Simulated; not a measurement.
# Na3SrAuP2, a composed functional: a self-consistent calculation at fixed positions

Program: an electronic-structure code (development build), plane waves with its own PAW datasets. The cell is a crystal's, with a point defect. It was generated, and needn't be a real material.

## Input

Lengths are in Å, energies in eV and positions fractional. Keys for the starting density, mixing and convergence are left out.

```yaml
crystal:
  lattice:
    - [5.007733, 0.119802, -0.019089]
    - [-2.400114, 4.260063, 0.053363]
    - [-0.101499, -2.794273, 8.390973]
  atoms:
    - { symbol: Na, position: [0.203112, 0.399112, 0.612039] }
    - { symbol: Sr, position: [0.819813, 0.617001, 0.377323] }
    - { symbol: Au, position: [0.017967, 0.999005, 0.989546] }
    - { symbol: P, position: [0.081245, 0.202625, 0.278335] }
    - { symbol: P, position: [0.914582, 0.794112, 0.715026] }
    - { symbol: Na, position: [0.399643, 0.81791, 0.205301] }
    - { symbol: Na, position: [0.605211, 0.182888, 0.802002] }
kpoints:
  mp_grid: { grid: [4, 5, 2], shift: [0.0, 0.5, 0.0] }
magnetization:
  spin_polarized: false
scf:
  occupations: { method: fermi_dirac }
  lower_state_search: "off"
hamiltonian:
  pseudopotentials: { kind: paw }
  xc: { exchange: { b88: 0.23, rpbe: 0.77 }, correlation: pbe }
basis:
  ecutwfc: 420
```

## Result

- Free energy: -22710.7269 eV per cell, -3244.3896 eV per atom (its zero depends on the PAW datasets)
- Energy extrapolated to zero smearing: -22710.7259 eV per cell
- Valence electrons: 66
- k-points at the start of the run: 22
- Spin: not polarised

Electrons near each atom are the smooth valence density's integral over a sphere (radii in Å: Na 1.40, Sr 1.40, Au 1.40, P 1.39). The spheres may overlap, only waves up to 11 Å⁻¹ are summed, and the values aren't ionic charges.

| Atom | Electrons |
|---|---|
| Na 1 | 8.32 |
| Sr 2 | 8.13 |
| Au 3 | 17.93 |
| P 4 | 4.59 |
| P 5 | 4.59 |
| Na 6 | 8.30 |
| Na 7 | 8.26 |

Long-wave Fourier components of the smooth valence density, as its integral over the cell times exp(-iG·r), in electrons:

| h k l | d, Å | Re | Im |
|---|---|---|---|
| 0 0 1 | 8.419 | 8.24 | 0.48 |
| 1 0 0 | 4.358 | 13.6 | -2.74 |
| 0 1 -1 | 4.239 | 11.4 | -0.26 |
| 0 0 2 | 4.209 | -2.17 | 1.24 |
| 1 -1 0 | 4.194 | 10.5 | -0.59 |
| 1 0 -1 | 4.169 | 9.22 | -0.77 |
| 0 1 0 | 4.110 | 11.8 | -0.13 |
| 1 -1 1 | 4.000 | 8.62 | -1.56 |
| 1 0 1 | 3.627 | 3.06 | 0.80 |
| 1 -1 -1 | 3.549 | 3.74 | -4.11 |
| 0 1 -2 | 3.529 | 4.59 | -4.11 |
| 1 0 -2 | 3.322 | 33.3 | -3.68 |
| 0 1 1 | 3.315 | 34.0 | 0.11 |
| 1 -1 2 | 3.221 | 33.6 | -0.72 |

This state isn't known to be the ground state.
